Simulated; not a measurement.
# Cr, LDA: a self-consistent calculation at fixed positions

Program: an electronic-structure code (development build), plane waves with its own PAW datasets. The cell is a known structure type with other elements put in, at an estimated volume. It was generated, and needn't be a real material.

## Input

Lengths are in Å, energies in eV and positions fractional. Keys for the starting density, mixing and convergence are left out.

```yaml
crystal:
  lattice:
    - [-1.465142, 1.465142, 1.465142]
    - [1.465142, -1.465142, 1.465142]
    - [1.465142, 1.465142, -1.465142]
  atoms:
    - { symbol: Cr, position: [0.0, 0.0, 0.0] }
kpoints:
  mp_grid: { grid: [8, 8, 8], shift: [0.0, 0.0, 0.0] }
magnetization:
  spin_polarized: false
scf:
  occupations: { method: fermi_dirac }
  lower_state_search: "off"
hamiltonian:
  pseudopotentials: { kind: paw }
  xc: lda
basis:
  ecutwfc: 420
```

## Result

- Free energy: -3322.8719 eV per cell, -3322.8719 eV per atom (its zero depends on the PAW datasets)
- Energy extrapolated to zero smearing: -3322.8598 eV per cell
- Valence electrons: 14
- k-points at the start of the run: 29
- Spin: not polarised

Electrons near each atom are the smooth valence density's integral over a sphere (radii in Å: Cr 1.40). The spheres may overlap, only waves up to 11 Å⁻¹ are summed, and the values aren't ionic charges.

| Atom | Electrons |
|---|---|
| Cr 1 | 13.74 |

Long-wave Fourier components of the smooth valence density, as its integral over the cell times exp(-iG·r), in electrons:

| h k l | d, Å | Re | Im |
|---|---|---|---|
| 1 0 0 | 2.072 | 6.78 | 0.00 |
| 0 0 1 | 2.072 | 6.78 | 0.00 |
| 0 1 0 | 2.072 | 6.78 | 0.00 |
| 0 1 -1 | 2.072 | 6.78 | 0.00 |
| 1 0 -1 | 2.072 | 6.78 | 0.00 |
| 1 -1 0 | 2.072 | 6.78 | 0.00 |
| 1 1 -1 | 1.465 | 4.23 | 0.00 |
| 1 -1 1 | 1.465 | 4.23 | 0.00 |
| 1 -1 -1 | 1.465 | 4.23 | 0.00 |
| 0 1 -2 | 1.196 | 2.81 | 0.00 |
| 0 2 -1 | 1.196 | 2.81 | 0.00 |
| 1 0 1 | 1.196 | 2.81 | 0.00 |
| 1 1 0 | 1.196 | 2.81 | 0.00 |
| 2 0 -1 | 1.196 | 2.81 | 0.00 |

This state isn't known to be the ground state.
